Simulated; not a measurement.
# SrGe2Cd2, r2SCAN: a self-consistent calculation at fixed positions

Program: an electronic-structure code (development build), plane waves with its own PAW datasets. The cell is strained, with displaced atoms. It was generated, and needn't be a real material.

## Input

Lengths are in Å, energies in eV and positions fractional. Keys for the starting density, mixing and convergence are left out.

```yaml
crystal:
  lattice:
    - [-0.069689, 4.552165, 0.074951]
    - [4.655675, -0.069689, -0.106249]
    - [2.428484, 2.145659, -5.793824]
  atoms:
    - { symbol: Sr, position: [0.031957, 0.016415, 0.006043] }
    - { symbol: Ge, position: [0.458596, 0.415296, 0.2058] }
    - { symbol: Ge, position: [0.600477, 0.628142, 0.748698] }
    - { symbol: Cd, position: [0.712459, 0.240183, 0.541497] }
    - { symbol: Cd, position: [0.235399, 0.759698, 0.477346] }
kpoints:
  mp_grid: { grid: [4, 4, 3], shift: [0.0, 0.5, 0.0] }
magnetization:
  spin_polarized: false
scf:
  occupations: { method: fermi_dirac }
  lower_state_search: "off"
hamiltonian:
  pseudopotentials: { kind: paw }
  xc: r2scan
basis:
  ecutwfc: 500
```

## Result

- Free energy: -28698.7750 eV per cell, -5739.7550 eV per atom (its zero depends on the PAW datasets)
- Energy extrapolated to zero smearing: -28698.7581 eV per cell
- Valence electrons: 78
- k-points at the start of the run: 24
- Spin: not polarised

Electrons near each atom are the smooth valence density's integral over a sphere (radii in Å: Sr 1.40, Ge 1.40, Cd 1.40). The spheres may overlap, only waves up to 11 Å⁻¹ are summed, and the values aren't ionic charges.

| Atom | Electrons |
|---|---|
| Sr 1 | 7.98 |
| Ge 2 | 12.90 |
| Ge 3 | 13.00 |
| Cd 4 | 18.86 |
| Cd 5 | 18.77 |

Long-wave Fourier components of the smooth valence density, as its integral over the cell times exp(-iG·r), in electrons:

| h k l | d, Å | Re | Im |
|---|---|---|---|
| 0 0 1 | 5.771 | -23.6 | 2.17 |
| 0 1 1 | 4.383 | -5.66 | -1.30 |
| 1 0 0 | 4.279 | -16.4 | 2.13 |
| 0 1 0 | 4.247 | -9.50 | 1.78 |
| 1 0 1 | 4.187 | -10.5 | -1.39 |
| 1 -1 0 | 3.300 | -3.32 | -6.14 |
| 1 1 1 | 3.205 | -4.59 | -7.99 |
| 0 1 2 | 3.033 | 7.05 | 1.97 |
| 1 0 -1 | 2.985 | 17.2 | -1.03 |
| 1 -1 -1 | 2.936 | 36.4 | 4.16 |
| 0 1 -1 | 2.900 | 6.89 | -3.36 |
| 1 0 2 | 2.892 | 27.1 | 0.63 |
| 0 0 2 | 2.886 | 10.6 | -8.38 |
| 1 1 2 | 2.813 | 25.2 | -0.28 |

This state isn't known to be the ground state.
